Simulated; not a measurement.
# YbTl, PBE: a self-consistent calculation at fixed positions

Program: an electronic-structure code (development build), plane waves with its own PAW datasets. The cell is a known structure type with other elements put in, at an estimated volume. It was generated, and needn't be a real material.

## Input

Lengths are in Å, energies in eV and positions fractional. Keys for the starting density, mixing and convergence are left out.

```yaml
crystal:
  lattice:
    - [0.0, 2.931506, 2.931506]
    - [2.931506, 0.0, 2.931506]
    - [2.931506, 2.931506, 0.0]
  atoms:
    - { symbol: Yb, position: [0.0, 0.0, 0.0] }
    - { symbol: Tl, position: [0.5, 0.5, 0.5] }
kpoints:
  mp_grid: { grid: [5, 5, 5], shift: [0.0, 0.0, 0.0] }
magnetization:
  spin_polarized: false
scf:
  occupations: { method: fermi_dirac, width: 0.0163 }
  lower_state_search: "off"
hamiltonian:
  pseudopotentials: { kind: paw }
  xc: pbe
basis:
  ecutwfc: 420
```

## Result

- Free energy: -25238.7680 eV per cell, -12619.3840 eV per atom (its zero depends on the PAW datasets)
- Energy extrapolated to zero smearing: -25238.7645 eV per cell
- Valence electrons: 37
- k-points at the start of the run: 10
- Spin: not polarised

Electrons near each atom are the smooth valence density's integral over a sphere (radii in Å: Yb 1.40, Tl 1.40). The spheres may overlap, only waves up to 11 Å⁻¹ are summed, and the values aren't ionic charges.

| Atom | Electrons |
|---|---|
| Yb 1 | 22.17 |
| Tl 2 | 11.55 |

Long-wave Fourier components of the smooth valence density, as its integral over the cell times exp(-iG·r), in electrons:

| h k l | d, Å | Re | Im |
|---|---|---|---|
| 0 1 0 | 3.385 | 9.77 | 0.00 |
| 1 0 0 | 3.385 | 9.77 | 0.00 |
| 0 0 1 | 3.385 | 9.77 | 0.00 |
| 1 1 1 | 3.385 | 9.77 | 0.00 |
| 0 1 1 | 2.932 | 22.8 | 0.00 |
| 1 0 1 | 2.932 | 22.8 | 0.00 |
| 1 1 0 | 2.932 | 22.8 | 0.00 |
| 1 -1 0 | 2.073 | 16.4 | 0.00 |
| 0 1 -1 | 2.073 | 16.4 | 0.00 |
| 1 0 -1 | 2.073 | 16.4 | 0.00 |
| 1 2 1 | 2.073 | 16.4 | 0.00 |
| 2 1 1 | 2.073 | 16.4 | 0.00 |
| 1 1 2 | 2.073 | 16.4 | 0.00 |
| 0 2 1 | 1.768 | 7.42 | 0.00 |

This state isn't known to be the ground state.
